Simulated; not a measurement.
# Er2Ni4, LDA: a self-consistent calculation at fixed positions

Program: an electronic-structure code (development build), plane waves with its own PAW datasets. The cell is a known structure type with other elements put in, then strained and with its atoms displaced. It was generated, and needn't be a real material.

## Input

Lengths are in Å, energies in eV and positions fractional. Keys for the starting density, mixing and convergence are left out.

```yaml
crystal:
  lattice:
    - [0.01002, 3.574264, 3.567155]
    - [3.573047, -0.018236, 3.595411]
    - [3.5263, 3.555773, 0.028512]
  atoms:
    - { symbol: Er, position: [0.978195, 0.000828, 0.022068] }
    - { symbol: Er, position: [0.265685, 0.213051, 0.288531] }
    - { symbol: Ni, position: [0.570588, 0.617743, 0.662657] }
    - { symbol: Ni, position: [0.107432, 0.633334, 0.615834] }
    - { symbol: Ni, position: [0.659543, 0.62345, 0.092903] }
    - { symbol: Ni, position: [0.615385, 0.124062, 0.651563] }
kpoints:
  mp_grid: { grid: [5, 4, 5], shift: [0.5, 0.5, 0.5] }
magnetization:
  spin_polarized: false
scf:
  occupations: { method: fermi_dirac }
  lower_state_search: "off"
hamiltonian:
  pseudopotentials: { kind: paw }
  xc: lda
basis:
  ecutwfc: 420
```

## Result

- Free energy: -46819.3312 eV per cell, -7803.2219 eV per atom (its zero depends on the PAW datasets)
- Energy extrapolated to zero smearing: -46818.7250 eV per cell
- Valence electrons: 116
- k-points at the start of the run: 50
- Spin: not polarised

Electrons near each atom are the smooth valence density's integral over a sphere (radii in Å: Er 1.40, Ni 1.38). The spheres may overlap, only waves up to 11 Å⁻¹ are summed, and the values aren't ionic charges.

| Atom | Electrons |
|---|---|
| Er 1 | 20.21 |
| Er 2 | 20.22 |
| Ni 3 | 17.80 |
| Ni 4 | 17.81 |
| Ni 5 | 17.80 |
| Ni 6 | 17.81 |

Long-wave Fourier components of the smooth valence density, as its integral over the cell times exp(-iG·r), in electrons:

| h k l | d, Å | Re | Im |
|---|---|---|---|
| 0 1 0 | 4.149 | -0.49 | 4.93 |
| 1 1 1 | 4.121 | -4.22 | -3.23 |
| 1 0 0 | 4.105 | -6.35 | 5.39 |
| 0 0 1 | 4.077 | -2.69 | 8.35 |
| 1 0 1 | 3.574 | -1.32 | 5.33 |
| 1 1 0 | 3.567 | 0.72 | 1.32 |
| 0 1 1 | 3.544 | -3.61 | -2.40 |
| 1 2 1 | 2.534 | 25.9 | 1.02 |
| 1 -1 0 | 2.530 | 24.1 | -4.20 |
| 2 1 1 | 2.525 | 26.7 | -12.9 |
| 0 1 -1 | 2.524 | 23.9 | 9.88 |
| 1 1 2 | 2.504 | 24.2 | -8.70 |
| 1 0 -1 | 2.494 | 23.5 | 19.1 |
| 1 -1 1 | 2.162 | 20.8 | -24.6 |

This state isn't known to be the ground state.
